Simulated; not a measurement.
# La8Te8Se, a composed functional: a self-consistent calculation at fixed positions

Program: an electronic-structure code (development build), plane waves with its own PAW datasets. The cell is a crystal's, with a point defect. It was generated, and needn't be a real material.

## Input

Lengths are in Å, energies in eV and positions fractional. Keys for the starting density, mixing and convergence are left out.

```yaml
crystal:
  lattice:
    - [0.03063, 6.350998, 6.358794]
    - [6.598377, -0.070633, 6.460056]
    - [6.5361, 6.389984, -0.008356]
  atoms:
    - { symbol: La, position: [0.994845, 0.00673, 0.002019] }
    - { symbol: La, position: [0.004805, 0.996996, 0.510674] }
    - { symbol: La, position: [0.006573, 0.503847, 0.99906] }
    - { symbol: La, position: [0.997614, 0.499455, 0.500483] }
    - { symbol: La, position: [0.495651, 0.993983, 0.005878] }
    - { symbol: La, position: [0.501023, 0.998421, 0.501229] }
    - { symbol: La, position: [0.501168, 0.498443, 0.004955] }
    - { symbol: La, position: [0.511072, 0.498824, 0.491056] }
    - { symbol: Te, position: [0.243903, 0.25659, 0.250291] }
    - { symbol: Te, position: [0.245332, 0.253042, 0.750689] }
    - { symbol: Te, position: [0.246287, 0.756241, 0.249105] }
    - { symbol: Te, position: [0.248096, 0.758668, 0.757923] }
    - { symbol: Te, position: [0.742446, 0.251405, 0.251518] }
    - { symbol: Te, position: [0.749964, 0.257214, 0.743203] }
    - { symbol: Te, position: [0.749427, 0.743696, 0.258272] }
    - { symbol: Te, position: [0.747813, 0.740923, 0.756222] }
    - { symbol: Se, position: [0.116486, 0.067933, 0.155478] }
kpoints:
  mp_grid: { grid: [3, 3, 3], shift: [0.0, 0.0, 0.0] }
magnetization:
  spin_polarized: false
scf:
  occupations: { method: cold, width: 0.2371 }
  lower_state_search: "off"
hamiltonian:
  pseudopotentials: { kind: paw }
  xc:
    exchange: { pbe: { weight: 1.0, kappa: 0.867, mu: 0.1264 } }
    correlation: pbesol
total_charge: 1
basis:
  ecutwfc: 420
```

## Result

- Free energy: -110018.4323 eV per cell, -6471.6725 eV per atom (its zero depends on the PAW datasets)
- Energy extrapolated to zero smearing: -110018.4144 eV per cell
- Valence electrons: 231
- k-points at the start of the run: 14
- Spin: not polarised

Electrons near each atom are the smooth valence density's integral over a sphere (radii in Å: La 1.40, Te 1.40, Se 1.40). The spheres may overlap, only waves up to 11 Å⁻¹ are summed, and the values aren't ionic charges.

| Atom | Electrons |
|---|---|
| La 1 | 8.36 |
| La 2 | 8.27 |
| La 3 | 8.20 |
| La 4 | 8.19 |
| La 5 | 8.23 |
| La 6 | 8.17 |
| La 7 | 8.19 |
| La 8 | 8.18 |
| Te 9 | 14.26 |
| Te 10 | 14.24 |
| Te 11 | 14.38 |
| Te 12 | 14.25 |
| Te 13 | 14.26 |
| Te 14 | 14.26 |
| Te 15 | 14.25 |
| Te 16 | 14.24 |
| Se 17 | 15.68 |

Long-wave Fourier components of the smooth valence density, as its integral over the cell times exp(-iG·r), in electrons:

| h k l | d, Å | Re | Im |
|---|---|---|---|
| 0 1 0 | 7.545 | 11.9 | -6.02 |
| 0 0 1 | 7.450 | 8.26 | -12.9 |
| 1 1 1 | 7.434 | -5.52 | -12.0 |
| 1 0 0 | 7.388 | 11.6 | -9.69 |
| 0 1 1 | 6.551 | 2.46 | -12.5 |
| 1 1 0 | 6.412 | 5.80 | -16.8 |
| 1 0 1 | 6.405 | -1.93 | -15.1 |
| 1 2 1 | 4.616 | -11.3 | -7.65 |
| 1 -1 0 | 4.591 | 12.9 | -6.54 |
| 0 1 -1 | 4.571 | 11.6 | 7.56 |
| 1 1 2 | 4.569 | -13.3 | -1.11 |
| 1 0 -1 | 4.550 | 12.9 | -0.36 |
| 2 1 1 | 4.494 | -12.8 | -1.30 |
| 0 2 1 | 3.962 | -3.40 | -13.2 |

This state isn't known to be the ground state.
